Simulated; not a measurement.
# EuSbBa2O6, r2SCAN: a self-consistent calculation at fixed positions

Program: an electronic-structure code (development build), plane waves with its own PAW datasets. The cell is a known structure type with other elements put in, at an estimated volume. It was generated, and needn't be a real material.

## Input

Lengths are in Å, energies in eV and positions fractional. Keys for the starting density, mixing and convergence are left out.

```yaml
crystal:
  lattice:
    - [0.0, 4.31629553, 4.31629553]
    - [4.31629553, 0.0, 4.31629553]
    - [4.31629553, 4.31629553, 0.0]
  atoms:
    - { symbol: Eu, position: [0.0, 0.0, 0.0], spin: 6.0 }
    - { symbol: Sb, position: [0.5, 0.5, 0.5] }
    - { symbol: Ba, position: [0.25, 0.25, 0.25] }
    - { symbol: Ba, position: [0.75, 0.75, 0.75] }
    - { symbol: O, position: [0.729363349, 0.270636651, 0.270636651] }
    - { symbol: O, position: [0.270636651, 0.729363349, 0.729363349] }
    - { symbol: O, position: [0.270636651, 0.729363349, 0.270636651] }
    - { symbol: O, position: [0.729363349, 0.270636651, 0.729363349] }
    - { symbol: O, position: [0.270636651, 0.270636651, 0.729363349] }
    - { symbol: O, position: [0.729363349, 0.729363349, 0.270636651] }
kpoints:
  mp_grid: { grid: [4, 4, 4], shift: [0.0, 0.0, 0.0] }
magnetization:
  spin_polarized: true
scf:
  occupations: { method: fermi_dirac }
hamiltonian:
  pseudopotentials: { kind: paw }
  xc: r2scan
basis:
  ecutwfc: 500
```

## Result

- Free energy: -30631.4131 eV per cell, -3063.1413 eV per atom (its zero depends on the PAW datasets)
- Energy extrapolated to zero smearing: -30631.3924 eV per cell
- Valence electrons: 88
- k-points at the start of the run: 36 (the crystal's symmetry wasn't imposed)
- Spin: collinear
- Total spin moment of the cell: about 6.0 μB

Electrons near each atom are the smooth valence density's integral over a sphere (radii in Å: Eu 1.40, Sb 1.40, Ba 1.40, O 0.95). The spheres may overlap, only waves up to 11 Å⁻¹ are summed, and the values aren't ionic charges. The spin moments are the program's own, from other spheres that don't overlap.

| Atom | Electrons | Spin moment, μB |
|---|---|---|
| Eu 1 | 14.74 | 5.98 |
| Sb 2 | 13.99 | 0.00 |
| Ba 3 | 7.32 | 0.00 |
| Ba 4 | 7.32 | 0.00 |
| O 5 | 5.73 | -0.03 |
| O 6 | 5.73 | -0.03 |
| O 7 | 5.73 | -0.03 |
| O 8 | 5.73 | -0.03 |
| O 9 | 5.73 | -0.03 |
| O 10 | 5.73 | -0.03 |

Long-wave Fourier components of the smooth valence density, as its integral over the cell times exp(-iG·r), in electrons:

| h k l | d, Å | Re | Im |
|---|---|---|---|
| 0 0 1 | 4.984 | -2.82 | 0.00 |
| 0 1 0 | 4.984 | -2.82 | 0.00 |
| 1 0 0 | 4.984 | -2.82 | 0.00 |
| 1 1 1 | 4.984 | -2.82 | 0.00 |
| 0 1 1 | 4.316 | 23.1 | 0.00 |
| 1 0 1 | 4.316 | 23.1 | 0.00 |
| 1 1 0 | 4.316 | 23.1 | 0.00 |
| 0 1 -1 | 3.052 | 16.9 | 0.00 |
| 1 0 -1 | 3.052 | 16.9 | 0.00 |
| 1 1 2 | 3.052 | 16.9 | 0.00 |
| 1 2 1 | 3.052 | 16.9 | 0.00 |
| 1 -1 0 | 3.052 | 16.9 | 0.00 |
| 2 1 1 | 3.052 | 16.9 | 0.00 |
| 0 1 2 | 2.603 | 1.61 | 0.00 |

This state isn't known to be the ground state.
